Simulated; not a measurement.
# CsPdBr3, r2SCANh: a self-consistent calculation at fixed positions

Program: an electronic-structure code (development build), plane waves with its own PAW datasets. The cell is a known structure type with other elements put in, at an estimated volume. It was generated, and needn't be a real material.

## Input

Lengths are in Å, energies in eV and positions fractional. Keys for the starting density, mixing and convergence are left out.

```yaml
crystal:
  lattice:
    - [5.489179, 0.0, 0.0]
    - [0.0, 5.489179, 0.0]
    - [0.0, 0.0, 5.489179]
  atoms:
    - { symbol: Cs, position: [0.0, 0.0, 0.0] }
    - { symbol: Pd, position: [0.5, 0.5, 0.5], spin: 1.0 }
    - { symbol: Br, position: [0.0, 0.5, 0.5] }
    - { symbol: Br, position: [0.5, 0.0, 0.5] }
    - { symbol: Br, position: [0.5, 0.5, 0.0] }
kpoints:
  mp_grid: { grid: [2, 2, 2], shift: [0, 0, 0] }
magnetization:
  spin_polarized: true
scf:
  occupations: { method: methfessel_paxton, width: 0.2426 }
hamiltonian:
  pseudopotentials: { kind: paw }
  xc: r2scanh
basis:
  ecutwfc: 500
```

## Result

The hybrid ran on the mesh above. Its free energy and density were then corrected to a 4×4×4 mesh, by adding the change that an r2SCAN run showed between the two meshes.

- Free energy: -21054.5119 eV per cell, -4210.9024 eV per atom (its zero depends on the PAW datasets)
- Valence electrons: 48
- k-points at the start of the run: 4
- Spin: collinear, with every site's spin moment under 0.01 μB

Electrons near each atom are the smooth valence density's integral over a sphere (radii in Å: Cs 1.40, Pd 1.40, Br 1.40). The spheres may overlap, only waves up to 11 Å⁻¹ are summed, and the values aren't ionic charges.

| Atom | Electrons |
|---|---|
| Cs 1 | 6.67 |
| Pd 2 | 16.89 |
| Br 3 | 6.04 |
| Br 4 | 6.04 |
| Br 5 | 6.04 |

Long-wave Fourier components of the smooth valence density, as its integral over the cell times exp(-iG·r), in electrons:

| h k l | d, Å | Re | Im |
|---|---|---|---|
| 0 0 1 | 5.489 | -14.7 | 0.00 |
| 0 1 0 | 5.489 | -14.7 | 0.00 |
| 1 0 0 | 5.489 | -14.7 | 0.00 |
| 0 1 1 | 3.881 | 13.9 | 0.00 |
| 0 1 -1 | 3.881 | 13.9 | 0.00 |
| 1 0 1 | 3.881 | 13.9 | 0.00 |
| 1 0 -1 | 3.881 | 13.9 | 0.00 |
| 1 1 0 | 3.881 | 13.9 | 0.00 |
| 1 -1 0 | 3.881 | 13.9 | 0.00 |
| 1 1 1 | 3.169 | 0.67 | 0.00 |
| 1 1 -1 | 3.169 | 0.67 | 0.00 |
| 1 -1 1 | 3.169 | 0.67 | 0.00 |
| 1 -1 -1 | 3.169 | 0.67 | 0.00 |
| 0 0 2 | 2.745 | 20.2 | 0.00 |

This state isn't known to be the ground state.
